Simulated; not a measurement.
# Br2C2Tm2, PBE: a self-consistent calculation at fixed positions

Program: an electronic-structure code (development build), plane waves with its own PAW datasets. The cell is a known structure type with other elements put in, at an estimated volume. It was generated, and needn't be a real material.

## Input

Lengths are in Å, energies in eV and positions fractional. Keys for the starting density, mixing and convergence are left out.

```yaml
crystal:
  lattice:
    - [3.65685754, 0.0, 0.0]
    - [0.0, 4.07275415, 0.0]
    - [0.0, 0.0, 8.96061572]
  atoms:
    - { symbol: Br, position: [0.25, 0.25, 0.16758] }
    - { symbol: Br, position: [0.75, 0.75, 0.83242] }
    - { symbol: C, position: [0.75, 0.75, 0.4679] }
    - { symbol: C, position: [0.25, 0.25, 0.5321] }
    - { symbol: Tm, position: [0.75, 0.25, 0.39341] }
    - { symbol: Tm, position: [0.25, 0.75, 0.60659] }
kpoints:
  mp_grid: { grid: [5, 5, 2], shift: [0.0, 0.0, 0.5] }
magnetization:
  spin_polarized: true
scf:
  occupations: { method: fermi_dirac, width: 0.1262 }
hamiltonian:
  pseudopotentials: { kind: paw }
  xc: pbe
basis:
  ecutwfc: 420
```

## Result

- Free energy: -31890.7427 eV per cell, -5315.1238 eV per atom (its zero depends on the PAW datasets)
- Energy extrapolated to zero smearing: -31890.4588 eV per cell
- Valence electrons: 68
- k-points at the start of the run: 25 (the crystal's symmetry wasn't imposed)
- Spin: collinear
- Total spin moment of the cell: about 0.0 μB

Electrons near each atom are the smooth valence density's integral over a sphere (radii in Å: Br 1.40, C 1.06, Tm 1.40). The spheres may overlap, only waves up to 11 Å⁻¹ are summed, and the values aren't ionic charges. The spin moments are the program's own, from other spheres that don't overlap.

| Atom | Electrons | Spin moment, μB |
|---|---|---|
| Br 1 | 6.08 | 0.03 |
| Br 2 | 6.08 | -0.03 |
| C 3 | 3.77 | 0.02 |
| C 4 | 3.77 | -0.02 |
| Tm 5 | 21.44 | 1.52 |
| Tm 6 | 21.44 | -1.52 |

Long-wave Fourier components of the smooth valence density, as its integral over the cell times exp(-iG·r), in electrons:

| h k l | d, Å | Re | Im |
|---|---|---|---|
| 0 0 1 | 8.961 | -35.2 | 0.00 |
| 0 0 2 | 4.480 | 9.83 | 0.00 |
| 0 1 1 | 3.708 | -27.3 | 0.00 |
| 0 1 -1 | 3.708 | 27.3 | 0.00 |
| 1 0 1 | 3.386 | 15.7 | 0.00 |
| 1 0 -1 | 3.386 | -15.7 | 0.00 |
| 0 1 2 | 3.014 | 23.9 | 0.00 |
| 0 1 -2 | 3.014 | -23.9 | 0.00 |
| 0 0 3 | 2.987 | 3.51 | 0.00 |
| 1 0 2 | 2.833 | -35.6 | 0.00 |
| 1 0 -2 | 2.833 | 35.6 | 0.00 |
| 1 1 0 | 2.721 | 20.7 | 0.00 |
| 1 -1 0 | 2.721 | -20.7 | 0.00 |
| 1 1 1 | 2.604 | -20.6 | 0.00 |

This state isn't known to be the ground state. An open f shell has many self-consistent states, and a run often ends in a higher one.
